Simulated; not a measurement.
# In2Er2, PBEsol: a self-consistent calculation at fixed positions

Program: an electronic-structure code (development build), plane waves with its own PAW datasets. The cell is strained, with displaced atoms. It was generated, and needn't be a real material.

## Input

Lengths are in Å, energies in eV and positions fractional. Keys for the starting density, mixing and convergence are left out.

```yaml
crystal:
  lattice:
    - [7.569328, 0.042243, -0.116188]
    - [0.021121, 3.741977, 0.068899]
    - [-0.058094, 0.068899, 3.811459]
  atoms:
    - { symbol: In, position: [0.231435, 0.529653, 0.464069] }
    - { symbol: In, position: [0.754462, 0.487341, 0.510247] }
    - { symbol: Er, position: [0.986862, 0.024577, 0.023828] }
    - { symbol: Er, position: [0.514797, 0.027828, 0.989656] }
kpoints:
  mp_grid: { grid: [3, 5, 5], shift: [0.0, 0.5, 0.0] }
magnetization:
  spin_polarized: false
scf:
  occupations: { method: fermi_dirac }
  lower_state_search: "off"
hamiltonian:
  pseudopotentials: { kind: paw }
  xc: pbesol
basis:
  ecutwfc: 420
```

## Result

- Free energy: -34997.9031 eV per cell, -8749.4758 eV per atom (its zero depends on the PAW datasets)
- Energy extrapolated to zero smearing: -34997.3450 eV per cell
- Valence electrons: 70
- k-points at the start of the run: 38
- Spin: not polarised

Electrons near each atom are the smooth valence density's integral over a sphere (radii in Å: In 1.40, Er 1.40). The spheres may overlap, only waves up to 11 Å⁻¹ are summed, and the values aren't ionic charges.

| Atom | Electrons |
|---|---|
| In 1 | 11.49 |
| In 2 | 11.58 |
| Er 3 | 20.03 |
| Er 4 | 19.97 |

Long-wave Fourier components of the smooth valence density, as its integral over the cell times exp(-iG·r), in electrons:

| h k l | d, Å | Re | Im |
|---|---|---|---|
| 1 0 0 | 7.566 | 1.73 | 3.64 |
| 0 0 1 | 3.808 | 15.0 | -2.87 |
| 2 0 0 | 3.783 | 14.7 | -1.94 |
| 0 1 0 | 3.740 | 14.7 | -4.46 |
| 1 0 -1 | 3.445 | 1.03 | 6.09 |
| 1 1 0 | 3.369 | 1.55 | 2.99 |
| 1 0 1 | 3.360 | -3.59 | -1.07 |
| 1 -1 0 | 3.337 | -3.75 | 2.04 |
| 2 0 -1 | 2.726 | 39.9 | 0.95 |
| 0 1 1 | 2.719 | 40.2 | -5.18 |
| 2 1 0 | 2.676 | 39.5 | -4.12 |
| 2 -1 0 | 2.644 | 38.6 | 5.85 |
| 2 0 1 | 2.643 | 39.1 | 0.74 |
| 0 1 -1 | 2.621 | 38.6 | -4.91 |

This state isn't known to be the ground state.
